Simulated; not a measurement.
# Mn6Ge6Zr, a composed functional: a self-consistent calculation at fixed positions

Program: an electronic-structure code (development build), plane waves with its own PAW datasets. The cell is strained, with displaced atoms. It was generated, and needn't be a real material.

## Input

Lengths are in Å, energies in eV and positions fractional. Keys for the starting density, mixing and convergence are left out.

```yaml
crystal:
  lattice:
    - [2.578444, 4.480986, -0.000139]
    - [-2.602407, 4.494821, -0.004207]
    - [0.006412, -0.003954, 8.210217]
  atoms:
    - { symbol: Mn, position: [0.482005, 0.506877, 0.246864] }
    - { symbol: Mn, position: [0.526276, 0.965306, 0.25951] }
    - { symbol: Mn, position: [0.011269, 0.490138, 0.259667] }
    - { symbol: Mn, position: [0.023056, 0.488537, 0.74994] }
    - { symbol: Mn, position: [0.483483, 0.000757, 0.751413] }
    - { symbol: Mn, position: [0.492884, 0.522093, 0.745647] }
    - { symbol: Ge, position: [0.315902, 0.346842, 0.49405] }
    - { symbol: Ge, position: [0.654569, 0.664907, 0.510593] }
    - { symbol: Zr, position: [0.995317, 0.984982, 0.502532] }
    - { symbol: Ge, position: [0.998062, 0.003194, 0.171944] }
    - { symbol: Ge, position: [0.016483, 0.000727, 0.849455] }
    - { symbol: Ge, position: [0.331141, 0.329017, 0.010306] }
    - { symbol: Ge, position: [0.688999, 0.654427, 0.996721] }
kpoints:
  mp_grid: { grid: [4, 4, 3], shift: [0.5, 0.5, 0.5] }
magnetization:
  spin_polarized: false
scf:
  occupations: { method: fermi_dirac, width: 0.071 }
  lower_state_search: "off"
hamiltonian:
  pseudopotentials: { kind: paw }
  xc: { exchange: r2scan, correlation: pbesol }
basis:
  ecutwfc: 500
```

## Result

- Free energy: -53495.8303 eV per cell, -4115.0639 eV per atom (its zero depends on the PAW datasets)
- Energy extrapolated to zero smearing: -53495.6510 eV per cell
- Valence electrons: 186
- k-points at the start of the run: 24
- Spin: not polarised

Electrons near each atom are the smooth valence density's integral over a sphere (radii in Å: Mn 1.40, Ge 1.40, Zr 1.40). The spheres may overlap, only waves up to 11 Å⁻¹ are summed, and the values aren't ionic charges.

| Atom | Electrons |
|---|---|
| Mn 1 | 14.83 |
| Mn 2 | 14.81 |
| Mn 3 | 14.88 |
| Mn 4 | 14.83 |
| Mn 5 | 14.80 |
| Mn 6 | 14.82 |
| Ge 7 | 13.33 |
| Ge 8 | 13.34 |
| Zr 9 | 9.92 |
| Ge 10 | 13.06 |
| Ge 11 | 13.04 |
| Ge 12 | 13.09 |
| Ge 13 | 13.08 |

Long-wave Fourier components of the smooth valence density, as the integral over the cell of the density times exp(-iG·r), in electrons:

| h k l | d, Å | Re | Im |
|---|---|---|---|
| 0 0 1 | 8.210 | 1.50 | -0.92 |
| 0 1 0 | 4.497 | -18.3 | 3.64 |
| 1 1 0 | 4.488 | -17.2 | -1.95 |
| 1 0 0 | 4.477 | -14.7 | -5.16 |
| 0 0 2 | 4.105 | -30.2 | 1.42 |
| 0 1 -1 | 3.947 | 5.09 | -1.83 |
| 0 1 1 | 3.941 | 4.43 | -2.22 |
| 1 1 -1 | 3.939 | -0.73 | -0.39 |
| 1 1 1 | 3.936 | 8.21 | -1.50 |
| 1 0 1 | 3.932 | 7.64 | -0.25 |
| 1 0 -1 | 3.929 | 2.63 | 1.66 |
| 0 1 -2 | 3.035 | -2.16 | -4.91 |
| 1 1 -2 | 3.030 | -2.03 | 3.94 |
| 0 1 2 | 3.029 | -1.99 | 0.58 |

This state isn't known to be the ground state. Spin polarisation was switched off, and a magnetic state may lie much lower.
